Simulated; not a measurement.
# B3N6NaSr4, r2SCAN: a self-consistent calculation at fixed positions

Program: an electronic-structure code (development build), plane waves with its own PAW datasets. The cell matches entry 8103450 of the Crystallography Open Database, at 0.973 times its volume per atom.

## Input

Lengths are in Å, energies in eV and positions fractional. Keys for the starting density, mixing and convergence are left out.

```yaml
crystal:
  lattice:
    - [-3.749215, 3.749215, 3.749215]
    - [3.749215, -3.749215, 3.749215]
    - [3.749215, 3.749215, -3.749215]
  atoms:
    - { symbol: B, position: [0.0, 0.5, 0.5] }
    - { symbol: B, position: [0.5, 0.0, 0.5] }
    - { symbol: B, position: [0.5, 0.5, 0.0] }
    - { symbol: "N", position: [0.0, 0.325, 0.325] }
    - { symbol: "N", position: [0.325, 0.0, 0.325] }
    - { symbol: "N", position: [0.0, 0.675, 0.675] }
    - { symbol: "N", position: [0.675, 0.0, 0.675] }
    - { symbol: "N", position: [0.325, 0.325, 0.0] }
    - { symbol: "N", position: [0.675, 0.675, 0.0] }
    - { symbol: Na, position: [0.0, 0.0, 0.0] }
    - { symbol: Sr, position: [0.5, 0.5, 0.5] }
    - { symbol: Sr, position: [0.5, 0.0, 0.0] }
    - { symbol: Sr, position: [0.0, 0.0, 0.5] }
    - { symbol: Sr, position: [0.0, 0.5, 0.0] }
kpoints:
  mp_grid: { grid: [4, 4, 4], shift: [0.0, 0.0, 0.0] }
magnetization:
  spin_polarized: false
scf:
  occupations: { method: fermi_dirac, width: 0.0337 }
  lower_state_search: "off"
hamiltonian:
  pseudopotentials: { kind: paw }
  xc: r2scan
basis:
  ecutwfc: 500
```

## Result

- Free energy: -18505.0821 eV per cell, -1321.7916 eV per atom (its zero depends on the PAW datasets)
- Energy extrapolated to zero smearing: -18505.0821 eV per cell
- Valence electrons: 88
- k-points at the start of the run: 8
- Spin: not polarised

Electrons near each atom are the smooth valence density's integral over a sphere (radii in Å: B 1.15, N 1.02, Na 1.40, Sr 1.40). The spheres may overlap, only waves up to 11 Å⁻¹ are summed, and the values aren't ionic charges.

| Atom | Electrons |
|---|---|
| B 1 | 4.65 |
| B 2 | 4.65 |
| B 3 | 4.65 |
| N 4 | 5.16 |
| N 5 | 5.16 |
| N 6 | 5.16 |
| N 7 | 5.16 |
| N 8 | 5.16 |
| N 9 | 5.16 |
| Na 10 | 8.53 |
| Sr 11 | 8.06 |
| Sr 12 | 8.06 |
| Sr 13 | 8.06 |
| Sr 14 | 8.06 |

Long-wave Fourier components of the smooth valence density, as its integral over the cell times exp(-iG·r), in electrons:

| h k l | d, Å | Re | Im |
|---|---|---|---|
| 0 0 1 | 5.302 | 6.67 | 0.00 |
| 0 1 0 | 5.302 | 6.67 | 0.00 |
| 0 1 -1 | 5.302 | 6.67 | 0.00 |
| 1 0 0 | 5.302 | 6.67 | 0.00 |
| 1 0 -1 | 5.302 | 6.67 | 0.00 |
| 1 -1 0 | 5.302 | 6.67 | 0.00 |
| 1 1 -1 | 3.749 | 0.68 | 0.00 |
| 1 -1 1 | 3.749 | 0.68 | 0.00 |
| 1 -1 -1 | 3.749 | 0.68 | 0.00 |
| 0 1 1 | 3.061 | -5.55 | 0.00 |
| 0 1 -2 | 3.061 | -5.55 | 0.00 |
| 0 2 -1 | 3.061 | -5.55 | 0.00 |
| 1 0 1 | 3.061 | -5.55 | 0.00 |
| 1 0 -2 | 3.061 | -5.55 | 0.00 |

This state isn't known to be the ground state.
